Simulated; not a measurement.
# Ge6TmCo6, r2SCAN: a self-consistent calculation at fixed positions

Program: an electronic-structure code (development build), plane waves with its own PAW datasets. The cell is a crystal's, with a point defect. It was generated, and needn't be a real material.

## Input

Lengths are in Å, energies in eV and positions fractional. Keys for the starting density, mixing and convergence are left out.

```yaml
crystal:
  lattice:
    - [2.635053, 4.300974, 0.035373]
    - [-2.567385, 4.261906, 0.148277]
    - [-0.174185, 0.163582, 7.587751]
  atoms:
    - { symbol: Ge, position: [0.334751, 0.338097, 0.995111] }
    - { symbol: Ge, position: [0.642741, 0.676079, 0.992276] }
    - { symbol: Ge, position: [0.010336, 6.2e-05, 0.353218] }
    - { symbol: Ge, position: [0.018474, 0.994839, 0.656219] }
    - { symbol: Tm, position: [0.993667, 0.992477, 0.008377] }
    - { symbol: Co, position: [0.477647, 0.50952, 0.245457] }
    - { symbol: Co, position: [0.49499, 0.001162, 0.243011] }
    - { symbol: Co, position: [0.001308, 0.500096, 0.249701] }
    - { symbol: Co, position: [0.990148, 0.511717, 0.750053] }
    - { symbol: Co, position: [0.512948, 0.003587, 0.749729] }
    - { symbol: Co, position: [0.492965, 0.505873, 0.739953] }
    - { symbol: Ge, position: [0.345461, 0.337924, 0.487854] }
    - { symbol: Ge, position: [0.66745, 0.654387, 0.498541] }
kpoints:
  mp_grid: { grid: [4, 4, 3], shift: [0.5, 0.5, 0.5] }
magnetization:
  spin_polarized: false
scf:
  occupations: { method: fermi_dirac }
  lower_state_search: standard
hamiltonian:
  pseudopotentials: { kind: paw }
  xc: r2scan
basis:
  ecutwfc: 500
```

## Result

- Free energy: -69530.4190 eV per cell, -5348.4938 eV per atom (its zero depends on the PAW datasets)
- Energy extrapolated to zero smearing: -69530.1880 eV per cell
- Valence electrons: 209
- k-points at the start of the run: 24
- Spin: not polarised

Electrons near each atom are the smooth valence density's integral over a sphere (radii in Å: Ge 1.40, Tm 1.40, Co 1.39). The spheres may overlap, only waves up to 11 Å⁻¹ are summed, and the values aren't ionic charges.

| Atom | Electrons |
|---|---|
| Ge 1 | 13.51 |
| Ge 2 | 13.50 |
| Ge 3 | 13.26 |
| Ge 4 | 13.30 |
| Tm 5 | 21.14 |
| Co 6 | 17.31 |
| Co 7 | 17.19 |
| Co 8 | 17.15 |
| Co 9 | 17.14 |
| Co 10 | 17.20 |
| Co 11 | 17.30 |
| Ge 12 | 13.46 |
| Ge 13 | 13.41 |

Long-wave Fourier components of the smooth valence density, as its integral over the cell times exp(-iG·r), in electrons:

| h k l | d, Å | Re | Im |
|---|---|---|---|
| 0 0 1 | 7.577 | 6.43 | -0.77 |
| 1 0 0 | 4.476 | -12.7 | -2.96 |
| 0 1 0 | 4.410 | -11.2 | 3.54 |
| 1 1 0 | 4.278 | -7.42 | 2.58 |
| 0 1 1 | 3.916 | 5.94 | 0.95 |
| 1 0 -1 | 3.881 | 8.51 | 1.12 |
| 1 0 1 | 3.827 | 0.17 | -0.27 |
| 1 1 1 | 3.797 | 3.83 | 1.64 |
| 0 0 2 | 3.788 | -30.1 | -1.77 |
| 0 1 -1 | 3.714 | 8.91 | 1.78 |
| 1 1 -1 | 3.658 | 3.12 | 2.57 |
| 0 1 2 | 2.964 | 15.8 | -2.60 |
| 1 0 -2 | 2.915 | 12.8 | 1.54 |
| 1 1 2 | 2.900 | 16.9 | -4.41 |

This state isn't known to be the ground state.
